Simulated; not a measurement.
# AsF6Cs2, a composed functional: a self-consistent calculation at fixed positions

Program: an electronic-structure code (development build), plane waves with its own PAW datasets. The cell is a known structure type with other elements put in, at an estimated volume, with no exact symmetry. It was generated, and needn't be a real material.

## Input

Lengths are in Å, energies in eV and positions fractional. Keys for the starting density, mixing and convergence are left out.

```yaml
crystal:
  lattice:
    - [6.34975584, 0.09399818, -0.03414166]
    - [-3.09347302, 5.46835429, -0.06723072]
    - [-0.02685933, -0.07657931, 5.00254087]
  atoms:
    - { symbol: As, position: [0.998226, 0.995593, 0.982508] }
    - { symbol: F, position: [0.296393, 0.19972, 0.203739] }
    - { symbol: F, position: [0.843426, 0.165257, 0.212532] }
    - { symbol: F, position: [0.880046, 0.724498, 0.216379] }
    - { symbol: F, position: [0.134585, 0.315303, 0.769053] }
    - { symbol: F, position: [0.115152, 0.846462, 0.772158] }
    - { symbol: F, position: [0.750809, 0.919199, 0.810561] }
    - { symbol: Cs, position: [0.34423, 0.717154, 0.316353] }
    - { symbol: Cs, position: [0.666562, 0.330036, 0.679076] }
kpoints:
  mp_grid: { grid: [3, 3, 4], shift: [0.0, 0.0, 0.0] }
magnetization:
  spin_polarized: false
scf:
  occupations: { method: fermi_dirac }
  lower_state_search: "off"
hamiltonian:
  pseudopotentials: { kind: paw }
  xc: { exchange: { slater: 0.3, pbe: 0.7 }, correlation: pbesol }
basis:
  ecutwfc: 420
```

## Result

- Free energy: -20871.8482 eV per cell, -2319.0942 eV per atom (its zero depends on the PAW datasets)
- Energy extrapolated to zero smearing: -20871.7840 eV per cell
- Valence electrons: 75
- k-points at the start of the run: 19
- Spin: not polarised

Electrons near each atom are the smooth valence density's integral over a sphere (radii in Å: As 1.40, F 0.96, Cs 1.40). The spheres may overlap, only waves up to 11 Å⁻¹ are summed, and the values aren't ionic charges.

| Atom | Electrons |
|---|---|
| As 1 | 15.60 |
| F 2 | 6.64 |
| F 3 | 6.64 |
| F 4 | 6.67 |
| F 5 | 6.63 |
| F 6 | 6.73 |
| F 7 | 6.84 |
| Cs 8 | 6.68 |
| Cs 9 | 6.68 |

Long-wave Fourier components of the smooth valence density, as its integral over the cell times exp(-iG·r), in electrons:

| h k l | d, Å | Re | Im |
|---|---|---|---|
| 1 0 0 | 5.572 | 22.1 | 1.27 |
| 0 1 0 | 5.512 | 19.6 | -2.16 |
| 1 -1 0 | 5.432 | 16.6 | 0.87 |
| 0 0 1 | 5.001 | 16.2 | 1.11 |
| 1 0 -1 | 3.767 | 15.6 | -2.57 |
| 0 1 -1 | 3.761 | 14.9 | -2.36 |
| 1 -1 1 | 3.691 | 14.6 | 2.14 |
| 1 0 1 | 3.678 | 14.7 | 5.45 |
| 1 -1 -1 | 3.667 | 16.9 | 0.12 |
| 0 1 1 | 3.649 | 15.3 | 1.74 |
| 1 1 0 | 3.221 | 9.62 | 6.70 |
| 2 -1 0 | 3.174 | 8.53 | -2.89 |
| 1 -2 0 | 3.140 | 4.00 | 3.11 |
| 2 0 0 | 2.786 | -4.19 | 2.95 |

This state isn't known to be the ground state.
